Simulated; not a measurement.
# F4Bi4, PBE: a self-consistent calculation at fixed positions

Program: an electronic-structure code (development build), plane waves with its own PAW datasets. The cell is a known structure type with other elements put in, then strained and with its atoms displaced. It was generated, and needn't be a real material.

## Input

Lengths are in Å, energies in eV and positions fractional. Keys for the starting density, mixing and convergence are left out.

```yaml
crystal:
  lattice:
    - [0.036773, 3.63831, -0.007095]
    - [5.947563, -1.759446, 0.029981]
    - [2.633886, 0.042723, -8.250039]
  atoms:
    - { symbol: F, position: [0.842921, 0.728102, 0.603898] }
    - { symbol: F, position: [0.101296, 0.292339, 0.372394] }
    - { symbol: Bi, position: [0.202133, 0.392662, 0.715677] }
    - { symbol: Bi, position: [0.829252, 0.612403, 0.276023] }
    - { symbol: Bi, position: [0.833654, 0.64927, 0.978433] }
    - { symbol: Bi, position: [0.206531, 0.336447, 0.023631] }
    - { symbol: F, position: [0.542125, 0.093387, 0.780809] }
    - { symbol: F, position: [0.466654, 0.928757, 0.236437] }
kpoints:
  mp_grid: { grid: [5, 3, 2], shift: [0.0, 0.0, 0.0] }
magnetization:
  spin_polarized: false
scf:
  occupations: { method: fermi_dirac }
  lower_state_search: "off"
hamiltonian:
  pseudopotentials: { kind: paw }
  xc: pbe
basis:
  ecutwfc: 420
```

## Result

- Free energy: -52813.4324 eV per cell, -6601.6791 eV per atom (its zero depends on the PAW datasets)
- Energy extrapolated to zero smearing: -52813.4033 eV per cell
- Valence electrons: 88
- k-points at the start of the run: 16
- Spin: not polarised

Electrons near each atom are the smooth valence density's integral over a sphere (radii in Å: F 0.96, Bi 1.40). The spheres may overlap, only waves up to 11 Å⁻¹ are summed, and the values aren't ionic charges.

| Atom | Electrons |
|---|---|
| F 1 | 6.58 |
| F 2 | 6.60 |
| Bi 3 | 12.67 |
| Bi 4 | 12.72 |
| Bi 5 | 13.38 |
| Bi 6 | 13.31 |
| F 7 | 6.61 |
| F 8 | 6.60 |

Long-wave Fourier components of the smooth valence density, as its integral over the cell times exp(-iG·r), in electrons:

| h k l | d, Å | Re | Im |
|---|---|---|---|
| 0 0 1 | 8.262 | 13.3 | -1.17 |
| 0 1 0 | 5.691 | -23.1 | -0.89 |
| 0 1 1 | 5.524 | 3.39 | -1.52 |
| 0 1 -1 | 4.142 | -13.6 | -1.35 |
| 0 0 2 | 4.131 | -9.22 | 0.28 |
| 0 1 2 | 3.954 | -2.70 | 2.36 |
| 1 0 0 | 3.483 | 10.6 | 0.17 |
| 1 -1 0 | 3.447 | 10.2 | -1.00 |
| 1 0 1 | 3.325 | 3.50 | -4.12 |
| 1 -1 -1 | 3.284 | 6.79 | -5.17 |
| 1 0 -1 | 3.105 | -6.66 | 0.93 |
| 1 -1 1 | 3.087 | -2.60 | -0.63 |
| 0 2 1 | 2.979 | 0.60 | -2.75 |
| 0 1 -2 | 2.949 | -11.3 | 0.62 |

This state isn't known to be the ground state.
